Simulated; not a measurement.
# Sn2Gd2Cu2, PBE: a self-consistent calculation at fixed positions

Program: an electronic-structure code (development build), plane waves with its own PAW datasets. The cell is disordered. It was generated, and needn't be a real material.

## Input

Lengths are in Å, energies in eV and positions fractional. Keys for the starting density, mixing and convergence are left out.

```yaml
crystal:
  lattice:
    - [5.056108, -0.820295, 0.406175]
    - [-1.261158, 5.457882, -0.702305]
    - [-0.470685, -0.361978, 5.615136]
  atoms:
    - { symbol: Sn, position: [0.690809, 0.545731, 0.010063] }
    - { symbol: Sn, position: [0.948432, 0.66851, 0.458632] }
    - { symbol: Gd, position: [0.080547, 0.20448, 0.211768] }
    - { symbol: Gd, position: [0.550551, 0.061123, 0.617635] }
    - { symbol: Cu, position: [0.156214, 0.436944, 0.741761] }
    - { symbol: Cu, position: [0.388062, 0.842702, 0.089063] }
kpoints:
  mp_grid: { grid: [4, 4, 3], shift: [0.0, 0.0, 0.5] }
magnetization:
  spin_polarized: false
scf:
  occupations: { method: fermi_dirac }
  lower_state_search: "off"
hamiltonian:
  pseudopotentials: { kind: paw }
  xc: pbe
basis:
  ecutwfc: 420
```

## Result

- Free energy: -43950.3251 eV per cell, -7325.0542 eV per atom (its zero depends on the PAW datasets)
- Energy extrapolated to zero smearing: -43949.4502 eV per cell
- Valence electrons: 102
- k-points at the start of the run: 26
- Spin: not polarised

Electrons near each atom are the smooth valence density's integral over a sphere (radii in Å: Sn 1.40, Gd 1.40, Cu 1.40). The spheres may overlap, only waves up to 11 Å⁻¹ are summed, and the values aren't ionic charges.

| Atom | Electrons |
|---|---|
| Sn 1 | 12.30 |
| Sn 2 | 12.38 |
| Gd 3 | 15.85 |
| Gd 4 | 15.83 |
| Cu 5 | 18.40 |
| Cu 6 | 18.39 |

Long-wave Fourier components of the smooth valence density, as the integral over the cell of the density times exp(-iG·r), in electrons:

| h k l | d, Å | Re | Im |
|---|---|---|---|
| 0 0 1 | 5.556 | 6.74 | 0.00 |
| 0 1 0 | 5.129 | -5.30 | 1.47 |
| 1 0 0 | 4.735 | 1.90 | -13.7 |
| 1 -1 0 | 4.444 | -18.6 | 10.8 |
| 0 1 -1 | 4.156 | -11.8 | 20.1 |
| 1 0 -1 | 3.721 | -12.6 | -1.04 |
| 1 -1 1 | 3.644 | -1.22 | -4.35 |
| 1 0 1 | 3.497 | -10.8 | -10.9 |
| 0 1 1 | 3.473 | 3.38 | -6.32 |
| 1 -1 -1 | 3.320 | 12.1 | 17.3 |
| 1 1 0 | 2.954 | -25.8 | -12.5 |
| 0 0 2 | 2.778 | -1.51 | -25.6 |
| 1 1 -1 | 2.777 | 41.0 | -17.5 |
| 1 -2 0 | 2.745 | -32.0 | 13.1 |

This state isn't known to be the ground state. Spin polarisation was switched off, and a magnetic state may lie much lower.
